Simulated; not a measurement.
# Cu2Cr4O8, a composed functional: a self-consistent calculation at fixed positions

Program: an electronic-structure code (development build), plane waves with its own PAW datasets. The cell is strained, with displaced atoms. It was generated, and needn't be a real material.

## Input

Lengths are in Å, energies in eV and positions fractional. Keys for the starting density, mixing and convergence are left out.

```yaml
crystal:
  lattice:
    - [-3.083687, 3.109458, 3.931217]
    - [3.068158, -2.978943, 3.818052]
    - [3.179903, 3.075159, -3.830085]
  atoms:
    - { symbol: Cu, position: [0.628624, 0.380436, 0.248726] }
    - { symbol: Cu, position: [0.367236, 0.624188, 0.749241] }
    - { symbol: Cr, position: [0.993762, 0.996993, 0.99255] }
    - { symbol: Cr, position: [0.997884, 0.503763, 0.004493] }
    - { symbol: Cr, position: [0.505014, 0.003522, 0.510038] }
    - { symbol: Cr, position: [0.993633, 0.995779, 0.490022] }
    - { symbol: O, position: [0.798526, 0.252892, 0.542193] }
    - { symbol: O, position: [0.25486, 0.217202, 0.476169] }
    - { symbol: O, position: [0.218211, 0.261737, 0.974369] }
    - { symbol: O, position: [0.251735, 0.788657, 0.029483] }
    - { symbol: O, position: [0.202344, 0.735663, 0.4623] }
    - { symbol: O, position: [0.748266, 0.204877, 0.962826] }
    - { symbol: O, position: [0.773861, 0.747386, 0.029616] }
    - { symbol: O, position: [0.751689, 0.78018, 0.537541] }
kpoints:
  mp_grid: { grid: [4, 4, 4], shift: [0.5, 0.0, 0.5] }
magnetization:
  spin_polarized: false
scf:
  occupations: { method: fermi_dirac }
  lower_state_search: "off"
hamiltonian:
  pseudopotentials: { kind: paw }
  xc: { exchange: r2scan, correlation: pbe }
basis:
  ecutwfc: 500
```

## Result

- Free energy: -31337.7884 eV per cell, -2238.4135 eV per atom (its zero depends on the PAW datasets)
- Energy extrapolated to zero smearing: -31337.4719 eV per cell
- Valence electrons: 142
- k-points at the start of the run: 32
- Spin: not polarised

Electrons near each atom are the smooth valence density's integral over a sphere (radii in Å: Cu 1.40, Cr 1.40, O 0.95). The spheres may overlap, only waves up to 11 Å⁻¹ are summed, and the values aren't ionic charges.

| Atom | Electrons |
|---|---|
| Cu 1 | 18.64 |
| Cu 2 | 18.82 |
| Cr 3 | 13.95 |
| Cr 4 | 13.87 |
| Cr 5 | 13.73 |
| Cr 6 | 13.91 |
| O 7 | 5.73 |
| O 8 | 5.73 |
| O 9 | 5.71 |
| O 10 | 5.71 |
| O 11 | 5.73 |
| O 12 | 5.75 |
| O 13 | 5.73 |
| O 14 | 5.74 |

Long-wave Fourier components of the smooth valence density, as its integral over the cell times exp(-iG·r), in electrons:

| h k l | d, Å | Re | Im |
|---|---|---|---|
| 1 0 0 | 4.911 | 5.09 | 1.16 |
| 1 0 -1 | 4.873 | 2.20 | 0.83 |
| 0 1 0 | 4.851 | 2.70 | 0.96 |
| 0 1 -1 | 4.754 | -3.66 | -0.99 |
| 0 0 1 | 4.463 | 0.24 | 0.92 |
| 1 -1 0 | 4.326 | -0.36 | 0.91 |
| 1 1 -1 | 3.873 | 1.85 | -0.31 |
| 1 -1 -1 | 3.123 | 31.2 | 1.36 |
| 1 -1 1 | 3.090 | -31.2 | -1.30 |
| 1 1 0 | 2.955 | 28.1 | 2.30 |
| 2 0 -1 | 2.925 | 28.2 | 0.95 |
| 1 1 -2 | 2.896 | -28.3 | -2.06 |
| 0 2 -1 | 2.848 | -27.9 | 2.17 |
| 0 1 1 | 2.662 | -31.9 | 1.43 |

This state isn't known to be the ground state.
